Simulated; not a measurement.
# NCH5, PBE: a self-consistent calculation at fixed positions

Program: an electronic-structure code (development build), plane waves with its own PAW datasets. The system is an isolated atom, molecule or cluster in a periodic box.

## Input

Lengths are in Å, energies in eV and positions fractional. Keys for the starting density, mixing and convergence are left out.

```yaml
crystal:
  lattice:
    - [13.139091, 0.0, 0.0]
    - [0.0, 13.864088, 0.0]
    - [0.0, 0.0, 14.192285]
  atoms:
    - { symbol: "N", position: [0.566596251, 0.516144206, 0.457109059] }
    - { symbol: C, position: [0.510911103, 0.480950479, 0.539899287] }
    - { symbol: H, position: [0.537015124, 0.483553547, 0.401241313] }
    - { symbol: H, position: [0.549778469, 0.589260312, 0.45667498] }
    - { symbol: H, position: [0.433403749, 0.466990272, 0.521085488] }
    - { symbol: H, position: [0.538415048, 0.410739688, 0.560632146] }
    - { symbol: H, position: [0.516303233, 0.529099729, 0.598758687] }
kpoints:
  mp_grid: { grid: [1, 1, 1], shift: [0.0, 0.0, 0.0] }
magnetization:
  spin_polarized: false
scf:
  occupations: { method: fermi_dirac }
  lower_state_search: "off"
hamiltonian:
  pseudopotentials: { kind: paw }
  xc: pbe
basis:
  ecutwfc: 420
```

## Result

- Free energy: -715.2587 eV per cell, -102.1798 eV per atom (its zero depends on the PAW datasets)
- Energy extrapolated to zero smearing: -715.2587 eV per cell
- Valence electrons: 14
- k-points at the start of the run: 1
- Spin: not polarised

Electrons near each atom are the smooth valence density's integral over a sphere (radii in Å: N 1.02, C 1.06, H 0.66). The spheres may overlap, only waves up to 11 Å⁻¹ are summed, and the values aren't ionic charges.

| Atom | Electrons |
|---|---|
| N 1 | 5.46 |
| C 2 | 4.76 |
| H 3 | 1.02 |
| H 4 | 0.93 |
| H 5 | 0.92 |
| H 6 | 0.90 |
| H 7 | 0.90 |

Long-wave Fourier components of the smooth valence density, as its integral over the cell times exp(-iG·r), in electrons:

| h k l | d, Å | Re | Im |
|---|---|---|---|
| 0 0 1 | 14.192 | -13.0 | -0.10 |
| 0 1 0 | 13.864 | -13.3 | -0.11 |
| 1 0 0 | 13.139 | -13.0 | 2.83 |
| 0 1 1 | 9.917 | 12.8 | 0.24 |
| 0 1 -1 | 9.917 | 11.9 | -0.02 |
| 1 0 1 | 9.642 | 12.6 | -2.64 |
| 1 0 -1 | 9.642 | 11.4 | -2.58 |
| 1 1 0 | 9.537 | 12.1 | -2.55 |
| 1 -1 0 | 9.537 | 12.6 | -2.84 |
| 1 1 1 | 7.916 | -12.2 | 2.45 |
| 1 1 -1 | 7.916 | -10.1 | 2.24 |
| 1 -1 1 | 7.916 | -11.9 | 2.51 |
| 1 -1 -1 | 7.916 | -11.5 | 2.74 |
| 0 0 2 | 7.096 | 10.2 | 0.24 |

This state isn't known to be the ground state.
